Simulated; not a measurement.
# H8As3, PBE: a self-consistent calculation at fixed positions

Program: an electronic-structure code (development build), plane waves with its own PAW datasets. The cell is a crystal's, with a point defect. It was generated, and needn't be a real material.

## Input

Lengths are in Å, energies in eV and positions fractional. Keys for the starting density, mixing and convergence are left out.

```yaml
crystal:
  lattice:
    - [-2.16649, -0.002871, 2.133434]
    - [2.144489, -4.333367, 2.117176]
    - [2.178336, 4.361472, 2.139538]
  atoms:
    - { symbol: H, position: [0.002607, 0.136239, 0.375632] }
    - { symbol: H, position: [0.001515, 0.629216, 0.875229] }
    - { symbol: H, position: [0.494803, 0.128282, 0.876499] }
    - { symbol: H, position: [0.48886, 0.625782, 0.380201] }
    - { symbol: H, position: [0.014663, 0.378163, 0.128778] }
    - { symbol: H, position: [0.998286, 0.867246, 0.623117] }
    - { symbol: H, position: [0.514276, 0.365283, 0.626054] }
    - { symbol: H, position: [0.490858, 0.873073, 0.118288] }
    - { symbol: As, position: [0.013285, 0.004824, 0.004711] }
    - { symbol: As, position: [0.998619, 0.505712, 0.50018] }
    - { symbol: As, position: [0.485819, 0.503618, 0.996767] }
kpoints:
  mp_grid: { grid: [6, 4, 4], shift: [0.0, 0.5, 0.0] }
magnetization:
  spin_polarized: false
scf:
  occupations: { method: fermi_dirac }
  lower_state_search: "off"
hamiltonian:
  pseudopotentials: { kind: paw }
  xc: pbe
basis:
  ecutwfc: 420
```

## Result

- Free energy: -14684.7203 eV per cell, -1334.9746 eV per atom (its zero depends on the PAW datasets)
- Energy extrapolated to zero smearing: -14684.6716 eV per cell
- Valence electrons: 53
- k-points at the start of the run: 48
- Spin: not polarised

Electrons near each atom are the smooth valence density's integral over a sphere (radii in Å: H 0.66, As 1.40). The spheres may overlap, only waves up to 11 Å⁻¹ are summed, and the values aren't ionic charges.

| Atom | Electrons |
|---|---|
| H 1 | 0.63 |
| H 2 | 0.73 |
| H 3 | 0.67 |
| H 4 | 0.67 |
| H 5 | 0.72 |
| H 6 | 0.63 |
| H 7 | 0.65 |
| H 8 | 0.68 |
| As 9 | 14.39 |
| As 10 | 14.41 |
| As 11 | 14.39 |

Long-wave Fourier components of the smooth valence density, as its integral over the cell times exp(-iG·r), in electrons:

| h k l | d, Å | Re | Im |
|---|---|---|---|
| 0 0 1 | 4.996 | 12.6 | -0.08 |
| 0 1 0 | 4.954 | -12.6 | 0.34 |
| 0 1 -1 | 4.347 | 12.1 | 0.09 |
| 1 0 0 | 3.040 | 10.2 | -1.76 |
| 0 1 1 | 3.033 | 10.1 | -0.88 |
| 0 1 -2 | 2.624 | -9.07 | 1.26 |
| 1 0 -1 | 2.613 | -8.96 | -1.24 |
| 0 2 -1 | 2.606 | 9.17 | -0.14 |
| 1 -1 0 | 2.605 | 8.90 | 0.09 |
| 1 0 1 | 2.582 | -9.14 | -2.19 |
| 1 1 0 | 2.578 | 8.88 | -0.14 |
| 0 0 2 | 2.498 | 26.4 | -0.18 |
| 1 1 -1 | 2.494 | 26.2 | -0.56 |
| 1 -1 1 | 2.489 | 26.3 | 0.80 |

This state isn't known to be the ground state.
